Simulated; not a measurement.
# Bi2Cs6, PBE: a self-consistent calculation at fixed positions

Program: an electronic-structure code (development build), plane waves with its own PAW datasets. The cell is a known structure type with other elements put in, at an estimated volume. It was generated, and needn't be a real material.

## Input

Lengths are in Å, energies in eV and positions fractional. Keys for the starting density, mixing and convergence are left out.

```yaml
crystal:
  lattice:
    - [3.15794, 5.469708, 0.0]
    - [-3.15794, 5.469708, 0.0]
    - [0.0, 0.0, 11.177003]
  atoms:
    - { symbol: Bi, position: [0.3333, 0.3334, 0.25] }
    - { symbol: Bi, position: [0.6666, 0.6667, 0.75] }
    - { symbol: Cs, position: [0.0, 0.0, 0.25] }
    - { symbol: Cs, position: [0.0, 0.0, 0.75] }
    - { symbol: Cs, position: [0.3333, 0.3334, 0.583] }
    - { symbol: Cs, position: [0.6666, 0.6667, 0.083] }
    - { symbol: Cs, position: [0.3333, 0.3334, 0.917] }
    - { symbol: Cs, position: [0.6667, 0.6667, 0.417] }
kpoints:
  mp_grid: { grid: [4, 4, 2], shift: [0.0, 0.0, 0.5] }
magnetization:
  spin_polarized: false
scf:
  occupations: { method: fermi_dirac }
  lower_state_search: "off"
hamiltonian:
  pseudopotentials: { kind: paw }
  xc: pbe
basis:
  ecutwfc: 420
```

## Result

- Free energy: -58819.7616 eV per cell, -7352.4702 eV per atom (its zero depends on the PAW datasets)
- Energy extrapolated to zero smearing: -58819.7478 eV per cell
- Valence electrons: 84
- k-points at the start of the run: 16
- Spin: not polarised

Electrons near each atom are the smooth valence density's integral over a sphere (radii in Å: Bi 1.40, Cs 1.40). The spheres may overlap, only waves up to 11 Å⁻¹ are summed, and the values aren't ionic charges.

| Atom | Electrons |
|---|---|
| Bi 1 | 12.94 |
| Bi 2 | 12.94 |
| Cs 3 | 6.71 |
| Cs 4 | 6.71 |
| Cs 5 | 6.70 |
| Cs 6 | 6.70 |
| Cs 7 | 6.70 |
| Cs 8 | 6.70 |

Long-wave Fourier components of the smooth valence density, as the integral over the cell of the density times exp(-iG·r), in electrons:

| h k l | d, Å | Re | Im |
|---|---|---|---|
| 0 0 2 | 5.588 | -25.3 | 0.00 |
| 0 1 0 | 5.470 | -12.6 | 0.01 |
| 1 0 0 | 5.470 | -12.6 | -0.01 |
| 1 1 0 | 5.470 | -12.6 | 0.00 |
| 0 1 1 | 4.913 | -10.6 | 0.00 |
| 0 1 -1 | 4.913 | 10.6 | 0.00 |
| 1 0 1 | 4.913 | -10.6 | -0.01 |
| 1 0 -1 | 4.913 | 10.6 | 0.00 |
| 1 1 1 | 4.913 | 10.6 | 0.00 |
| 1 1 -1 | 4.913 | -10.6 | 0.00 |
| 0 1 2 | 3.909 | -3.61 | 0.00 |
| 0 1 -2 | 3.909 | -3.61 | 0.00 |
| 1 0 2 | 3.909 | -3.61 | 0.00 |
| 1 0 -2 | 3.909 | -3.60 | 0.00 |

This state isn't known to be the ground state.
